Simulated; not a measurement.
# TeFe3O6, a composed functional: a self-consistent calculation at fixed positions

Program: an electronic-structure code (development build), plane waves with its own PAW datasets. The cell is a known structure type with other elements put in, at an estimated volume. It was generated, and needn't be a real material.

## Input

Lengths are in Å, energies in eV and positions fractional. Keys for the starting density, mixing and convergence are left out.

```yaml
crystal:
  lattice:
    - [5.11621868, 0.0, 0.0]
    - [-2.55810984, 4.43077836, 0.0]
    - [-2.55810984, 1.47692579, 4.59687741]
  atoms:
    - { symbol: Te, position: [0.148, 0.852, 0.444] }
    - { symbol: Fe, position: [0.648, 0.352, 0.944] }
    - { symbol: Fe, position: [0.352, 0.648, 0.056] }
    - { symbol: O, position: [0.444, 0.25, 0.25] }
    - { symbol: O, position: [0.75, 0.944, 0.25] }
    - { symbol: O, position: [0.056, 0.556, 0.25] }
    - { symbol: Fe, position: [0.852, 0.148, 0.556] }
    - { symbol: O, position: [0.556, 0.75, 0.75] }
    - { symbol: O, position: [0.25, 0.056, 0.75] }
    - { symbol: O, position: [0.944, 0.444, 0.75] }
kpoints:
  mp_grid: { grid: [4, 4, 4], shift: [0.0, 0.0, 0.5] }
magnetization:
  spin_polarized: false
scf:
  occupations: { method: fermi_dirac }
  lower_state_search: "off"
hamiltonian:
  pseudopotentials: { kind: paw }
  xc: { exchange: { b88: 0.44, rpw86: 0.56 }, correlation: lda }
basis:
  ecutwfc: 420
```

## Result

- Free energy: -24122.1329 eV per cell, -2412.2133 eV per atom (its zero depends on the PAW datasets)
- Energy extrapolated to zero smearing: -24122.0369 eV per cell
- Valence electrons: 100
- k-points at the start of the run: 12
- Spin: not polarised

Electrons near each atom are the smooth valence density's integral over a sphere (radii in Å: Te 1.40, Fe 1.40, O 0.95). The spheres may overlap, only waves up to 11 Å⁻¹ are summed, and the values aren't ionic charges.

| Atom | Electrons |
|---|---|
| Te 1 | 14.59 |
| Fe 2 | 15.95 |
| Fe 3 | 16.04 |
| O 4 | 5.76 |
| O 5 | 5.76 |
| O 6 | 5.76 |
| Fe 7 | 16.05 |
| O 8 | 5.73 |
| O 9 | 5.73 |
| O 10 | 5.73 |

Long-wave Fourier components of the smooth valence density, as its integral over the cell times exp(-iG·r), in electrons:

| h k l | d, Å | Re | Im |
|---|---|---|---|
| 0 0 1 | 4.597 | 1.40 | 0.58 |
| 0 1 0 | 4.218 | -1.01 | -1.32 |
| 1 0 0 | 4.218 | -1.01 | 1.32 |
| 1 -1 -1 | 4.218 | -1.01 | -1.32 |
| 0 1 1 | 3.728 | -16.9 | 1.83 |
| 1 -1 0 | 3.728 | -16.9 | 1.83 |
| 1 0 -1 | 3.728 | -16.9 | -1.83 |
| 0 1 -1 | 2.721 | -31.5 | 1.26 |
| 1 0 1 | 2.721 | -31.5 | -1.26 |
| 1 -1 -2 | 2.721 | -31.5 | 1.26 |
| 1 1 0 | 2.558 | 27.5 | 0.05 |
| 1 -2 -1 | 2.558 | 27.5 | 0.05 |
| 2 -1 -1 | 2.558 | 27.5 | -0.05 |
| 1 0 -2 | 2.341 | 0.14 | 2.37 |

This state isn't known to be the ground state.
